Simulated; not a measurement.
# Ru4La2, a composed functional: a self-consistent calculation at fixed positions

Program: an electronic-structure code (development build), plane waves with its own PAW datasets. The cell is disordered. It was generated, and needn't be a real material.

## Input

Lengths are in Å, energies in eV and positions fractional. Keys for the starting density, mixing and convergence are left out.

```yaml
crystal:
  lattice:
    - [5.861075, -0.549983, -0.325811]
    - [0.135749, 4.480538, 0.082802]
    - [-0.744526, 0.249177, 4.681703]
  atoms:
    - { symbol: Ru, position: [0.83354, 0.334982, 0.51591] }
    - { symbol: Ru, position: [0.516846, 0.682302, 0.292965] }
    - { symbol: Ru, position: [0.227992, 0.837189, 0.564747] }
    - { symbol: Ru, position: [0.410335, 0.341733, 0.703122] }
    - { symbol: La, position: [0.121141, 0.309104, 0.112967] }
    - { symbol: La, position: [0.760777, 0.804371, 0.850817] }
kpoints:
  mp_grid: { grid: [3, 4, 4], shift: [0.5, 0.5, 0.0] }
magnetization:
  spin_polarized: false
scf:
  occupations: { method: fermi_dirac, width: 0.024 }
  lower_state_search: "off"
hamiltonian:
  pseudopotentials: { kind: paw }
  xc: { exchange: rpw86, correlation: pbe }
basis:
  ecutwfc: 420
```

## Result

- Free energy: -36296.4314 eV per cell, -6049.4052 eV per atom (its zero depends on the PAW datasets)
- Energy extrapolated to zero smearing: -36296.4239 eV per cell
- Valence electrons: 86
- k-points at the start of the run: 24
- Spin: not polarised

Electrons near each atom are the smooth valence density's integral over a sphere (radii in Å: Ru 1.40, La 1.40). The spheres may overlap, only waves up to 11 Å⁻¹ are summed, and the values aren't ionic charges.

| Atom | Electrons |
|---|---|
| Ru 1 | 15.20 |
| Ru 2 | 15.31 |
| Ru 3 | 15.20 |
| Ru 4 | 15.30 |
| La 5 | 8.55 |
| La 6 | 8.57 |

Long-wave Fourier components of the smooth valence density, as its integral over the cell times exp(-iG·r), in electrons:

| h k l | d, Å | Re | Im |
|---|---|---|---|
| 1 0 0 | 5.750 | -10.2 | -5.14 |
| 0 0 1 | 4.629 | -22.3 | 7.32 |
| 0 1 0 | 4.468 | -12.2 | 0.87 |
| 1 0 -1 | 4.049 | -1.12 | 1.89 |
| 1 -1 0 | 3.619 | 3.12 | 4.18 |
| 1 1 0 | 3.443 | 9.66 | -13.3 |
| 0 1 1 | 3.304 | 11.3 | 2.71 |
| 1 0 1 | 3.282 | 5.17 | 2.80 |
| 1 -1 -1 | 3.132 | 0.32 | 6.63 |
| 0 1 -1 | 3.132 | -5.80 | -2.41 |
| 1 1 -1 | 2.884 | -0.43 | 10.3 |
| 2 0 0 | 2.875 | -4.09 | 8.83 |
| 2 0 -1 | 2.714 | 18.6 | 1.72 |
| 1 1 1 | 2.656 | -31.6 | 10.5 |

This state isn't known to be the ground state.
